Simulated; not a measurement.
# Ag2YIn, BLYP: a self-consistent calculation at fixed positions

Program: an electronic-structure code (development build), plane waves with its own PAW datasets. The cell matches entry 1509655 of the Crystallography Open Database, at 1.005 times its volume per atom.

## Input

Lengths are in Å, energies in eV and positions fractional. Keys for the starting density, mixing and convergence are left out.

```yaml
crystal:
  lattice:
    - [0.0, 3.46263491, 3.46263491]
    - [3.46263491, 0.0, 3.46263491]
    - [3.46263491, 3.46263491, 0.0]
  atoms:
    - { symbol: Ag, position: [0.25, 0.25, 0.25] }
    - { symbol: Ag, position: [0.75, 0.75, 0.75] }
    - { symbol: "Y", position: [0.5, 0.5, 0.5] }
    - { symbol: In, position: [0.0, 0.0, 0.0] }
kpoints:
  mp_grid: { grid: [5, 5, 5], shift: [0.0, 0.0, 0.0] }
magnetization:
  spin_polarized: false
scf:
  occupations: { method: gaussian, width: 0.1048 }
  lower_state_search: "off"
hamiltonian:
  pseudopotentials: { kind: paw }
  xc: blyp
basis:
  ecutwfc: 420
```

## Result

- Free energy: -24687.7583 eV per cell, -6171.9396 eV per atom (its zero depends on the PAW datasets)
- Energy extrapolated to zero smearing: -24687.7526 eV per cell
- Valence electrons: 62
- k-points at the start of the run: 10
- Spin: not polarised

Electrons near each atom are the smooth valence density's integral over a sphere (radii in Å: Ag 1.40, Y 1.40, In 1.40). The spheres may overlap, only waves up to 11 Å⁻¹ are summed, and the values aren't ionic charges.

| Atom | Electrons |
|---|---|
| Ag 1 | 18.19 |
| Ag 2 | 18.19 |
| Y 3 | 8.93 |
| In 4 | 11.55 |

Long-wave Fourier components of the smooth valence density, as the integral over the cell of the density times exp(-iG·r), in electrons:

| h k l | d, Å | Re | Im |
|---|---|---|---|
| 0 0 1 | 3.998 | 2.45 | 0.00 |
| 0 1 0 | 3.998 | 2.45 | 0.00 |
| 1 0 0 | 3.998 | 2.45 | 0.00 |
| 1 1 1 | 3.998 | 2.45 | 0.00 |
| 0 1 1 | 3.463 | -13.2 | 0.00 |
| 1 0 1 | 3.463 | -13.2 | 0.00 |
| 1 1 0 | 3.463 | -13.2 | 0.00 |
| 0 1 -1 | 2.449 | 31.3 | 0.00 |
| 1 0 -1 | 2.449 | 31.3 | 0.00 |
| 1 1 2 | 2.449 | 31.3 | 0.00 |
| 1 2 1 | 2.449 | 31.3 | 0.00 |
| 1 -1 0 | 2.449 | 31.3 | 0.00 |
| 2 1 1 | 2.449 | 31.3 | 0.00 |
| 0 1 2 | 2.088 | 1.90 | 0.00 |

This state isn't known to be the ground state.
